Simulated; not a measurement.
# NdSe4Cu2Hg, PBE: a self-consistent calculation at fixed positions

Program: an electronic-structure code (development build), plane waves with its own PAW datasets. The cell is a known structure type with other elements put in, then strained and with its atoms displaced. It was generated, and needn't be a real material.

## Input

Lengths are in Å, energies in eV and positions fractional. Keys for the starting density, mixing and convergence are left out.

```yaml
crystal:
  lattice:
    - [0.015276, 5.765574, 0.017815]
    - [5.838428, 0.015276, -0.037782]
    - [2.963857, 2.872976, -5.637519]
  atoms:
    - { symbol: Nd, position: [0.519691, 0.507108, 0.992174] }
    - { symbol: Se, position: [0.395846, 0.406252, 0.7189] }
    - { symbol: Se, position: [0.583632, 0.126719, 0.276208] }
    - { symbol: Se, position: [0.874457, 0.895203, 0.716697] }
    - { symbol: Se, position: [0.123508, 0.61464, 0.258991] }
    - { symbol: Cu, position: [0.759862, 0.243563, 0.512183] }
    - { symbol: Cu, position: [0.254294, 0.775354, 0.488852] }
    - { symbol: Hg, position: [0.998721, 0.003122, 0.01] }
kpoints:
  mp_grid: { grid: [4, 4, 3], shift: [0.0, 0.0, 0.0] }
magnetization:
  spin_polarized: false
scf:
  occupations: { method: fermi_dirac }
  lower_state_search: "off"
hamiltonian:
  pseudopotentials: { kind: paw }
  xc: pbe
basis:
  ecutwfc: 420
```

## Result

- Free energy: -56272.0855 eV per cell, -7034.0107 eV per atom (its zero depends on the PAW datasets)
- Energy extrapolated to zero smearing: -56271.8149 eV per cell
- Valence electrons: 136
- k-points at the start of the run: 26
- Spin: not polarised

Electrons near each atom are the smooth valence density's integral over a sphere (radii in Å: Nd 1.40, Se 1.40, Cu 1.40, Hg 1.40). The spheres may overlap, only waves up to 11 Å⁻¹ are summed, and the values aren't ionic charges.

| Atom | Electrons |
|---|---|
| Nd 1 | 12.00 |
| Se 2 | 15.20 |
| Se 3 | 15.38 |
| Se 4 | 15.38 |
| Se 5 | 15.25 |
| Cu 6 | 18.68 |
| Cu 7 | 18.63 |
| Hg 8 | 18.62 |

Long-wave Fourier components of the smooth valence density, as its integral over the cell times exp(-iG·r), in electrons:

| h k l | d, Å | Re | Im |
|---|---|---|---|
| 0 0 1 | 5.627 | -15.6 | -0.78 |
| 0 1 1 | 5.210 | 2.93 | -0.28 |
| 0 1 0 | 5.155 | 8.48 | -0.05 |
| 1 0 0 | 5.144 | 3.66 | 0.00 |
| 1 0 1 | 5.118 | 0.56 | -0.30 |
| 1 1 1 | 4.113 | -8.07 | 3.20 |
| 1 -1 0 | 4.091 | -7.73 | -0.96 |
| 1 -1 -1 | 3.331 | 53.7 | -44.5 |
| 1 1 2 | 3.328 | 53.6 | -51.7 |
| 1 1 0 | 3.313 | 52.2 | 40.8 |
| 1 -1 1 | 3.288 | 43.6 | 44.7 |
| 0 1 2 | 3.175 | 8.11 | -0.90 |
| 1 0 -1 | 3.153 | 12.3 | 0.64 |
| 0 1 -1 | 3.137 | 1.22 | 1.96 |

This state isn't known to be the ground state.
